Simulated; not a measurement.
# Li4C2O6, PBE: a self-consistent calculation at fixed positions

Program: an electronic-structure code (development build), plane waves with its own PAW datasets. The cell is a slab in vacuum. It was generated, and needn't be a real material.

## Input

Lengths are in Å, energies in eV and positions fractional. Keys for the starting density, mixing and convergence are left out.

```yaml
crystal:
  lattice:
    - [6.411736, 0.0, 0.0]
    - [1.824307, -4.59839, 0.0]
    - [0.0, 0.0, 20.11452925]
  atoms:
    - { symbol: Li, position: [0.205209, 0.788603, 0.42258011] }
    - { symbol: Li, position: [0.453043, 0.682277, 0.55086507] }
    - { symbol: Li, position: [0.965891, 0.6156, 0.57741989] }
    - { symbol: Li, position: [0.711071, 0.739603, 0.44462667] }
    - { symbol: C, position: [0.850413, 0.167817, 0.51149446] }
    - { symbol: C, position: [0.313521, 0.260591, 0.48660591] }
    - { symbol: O, position: [0.883814, 0.026915, 0.56908969] }
    - { symbol: O, position: [0.280833, 0.392079, 0.42929416] }
    - { symbol: O, position: [0.784959, 0.459424, 0.51476853] }
    - { symbol: O, position: [0.85202, 0.054158, 0.45354652] }
    - { symbol: O, position: [0.378445, 0.942892, 0.48253212] }
    - { symbol: O, position: [0.302466, 0.389881, 0.54370699] }
kpoints:
  mp_grid: { grid: [3, 4, 1], shift: [0.5, 0.5, 0.0] }
magnetization:
  spin_polarized: false
scf:
  occupations: { method: fermi_dirac }
  lower_state_search: "off"
hamiltonian:
  pseudopotentials: { kind: paw }
  xc: pbe
efield:
  axis: 3
  dipole_correction: true
basis:
  ecutwfc: 420
```

## Result

- Free energy: -4730.4364 eV per cell, -394.2030 eV per atom (its zero depends on the PAW datasets)
- Energy extrapolated to zero smearing: -4730.4364 eV per cell
- Valence electrons: 56
- k-points at the start of the run: 6
- Spin: not polarised

Electrons near each atom are the smooth valence density's integral over a sphere (radii in Å: Li 1.40, C 1.06, O 0.95). The spheres may overlap, only waves up to 11 Å⁻¹ are summed, and the values aren't ionic charges.

| Atom | Electrons |
|---|---|
| Li 1 | 3.20 |
| Li 2 | 3.24 |
| Li 3 | 3.01 |
| Li 4 | 2.99 |
| C 5 | 5.55 |
| C 6 | 5.26 |
| O 7 | 5.87 |
| O 8 | 5.90 |
| O 9 | 5.90 |
| O 10 | 5.92 |
| O 11 | 5.77 |
| O 12 | 5.90 |

Long-wave Fourier components of the smooth valence density, as its integral over the cell times exp(-iG·r), in electrons:

| h k l | d, Å | Re | Im |
|---|---|---|---|
| 0 0 1 | 20.114 | -52.8 | -0.38 |
| 0 0 2 | 10.057 | 44.1 | 0.65 |
| 0 0 3 | 6.705 | -31.6 | -0.75 |
| 1 0 0 | 5.960 | 2.64 | -1.51 |
| 1 0 1 | 5.714 | -5.02 | 3.06 |
| 1 0 -1 | 5.714 | 0.86 | -0.66 |
| 1 0 2 | 5.127 | 5.57 | -3.54 |
| 1 0 -2 | 5.127 | -4.43 | 2.84 |
| 0 0 4 | 5.029 | 18.0 | 0.67 |
| 0 1 0 | 4.598 | 1.04 | -6.71 |
| 1 1 0 | 4.539 | 2.48 | 5.34 |
| 0 1 1 | 4.483 | -1.00 | 5.91 |
| 0 1 -1 | 4.483 | -1.04 | 7.14 |
| 1 0 3 | 4.455 | -4.12 | 2.87 |

This state isn't known to be the ground state.
